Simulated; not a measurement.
# CuOsF2, a composed functional: a self-consistent calculation at fixed positions

Program: an electronic-structure code (development build), plane waves with its own PAW datasets. The cell is a known structure type with other elements put in, at an estimated volume. It was generated, and needn't be a real material.

## Input

Lengths are in Å, energies in eV and positions fractional. Keys for the starting density, mixing and convergence are left out.

```yaml
crystal:
  lattice:
    - [0.73880011, -2.99655659, 0.0]
    - [0.73880011, -1.40719962, -2.64559053]
    - [5.70759644, 2.99655659, 0.0]
  atoms:
    - { symbol: Cu, position: [0.0, 0.0, 0.0], spin: 1.0 }
    - { symbol: Os, position: [0.0, 0.5, 0.5], spin: 2.0 }
    - { symbol: F, position: [0.222, 0.889, 0.333] }
    - { symbol: F, position: [0.778, 0.111, 0.667] }
kpoints:
  mp_grid: { grid: [4, 4, 2], shift: [0, 0, 0] }
magnetization:
  spin_polarized: true
scf:
  occupations: { method: fermi_dirac }
hamiltonian:
  pseudopotentials: { kind: paw }
  xc:
    exchange: pbe
    correlation: pbe
    exx: { coeff: 0.388, omega: 0.24 }
basis:
  ecutwfc: 420
```

## Result

The hybrid ran on the mesh above. Its free energy and density were then corrected to a 7×7×3 mesh, by adding the change that a PBE run showed between the two meshes.

- Free energy: -19620.0140 eV per cell, -4905.0035 eV per atom (its zero depends on the PAW datasets)
- Valence electrons: 49
- k-points at the start of the run: 14
- Spin: collinear, with every site's spin moment under 0.01 μB

Electrons near each atom are the smooth valence density's integral over a sphere (radii in Å: Cu 1.40, Os 1.40, F 0.96). The spheres may overlap, only waves up to 11 Å⁻¹ are summed, and the values aren't ionic charges.

| Atom | Electrons |
|---|---|
| Cu 1 | 18.38 |
| Os 2 | 15.15 |
| F 3 | 6.87 |
| F 4 | 6.87 |

Long-wave Fourier components of the smooth valence density, as its integral over the cell times exp(-iG·r), in electrons:

| h k l | d, Å | Re | Im |
|---|---|---|---|
| 0 0 1 | 6.195 | -2.51 | 0.00 |
| 0 0 2 | 3.098 | 18.8 | 0.00 |
| 0 1 0 | 2.646 | 13.5 | 0.00 |
| 1 1 0 | 2.646 | 13.5 | 0.00 |
| 1 0 -1 | 2.646 | 13.5 | 0.00 |
| 0 1 1 | 2.569 | 23.0 | 0.00 |
| 1 1 -1 | 2.569 | 23.0 | 0.00 |
| 1 0 0 | 2.569 | 23.0 | 0.00 |
| 1 0 -2 | 2.317 | 11.0 | 0.00 |
| 0 1 -1 | 2.317 | 11.0 | 0.00 |
| 1 1 1 | 2.317 | 11.0 | 0.00 |
| 1 1 -2 | 2.170 | -1.76 | 0.00 |
| 0 1 2 | 2.170 | -1.76 | 0.00 |
| 1 0 1 | 2.170 | -1.76 | 0.00 |

This state isn't known to be the ground state.
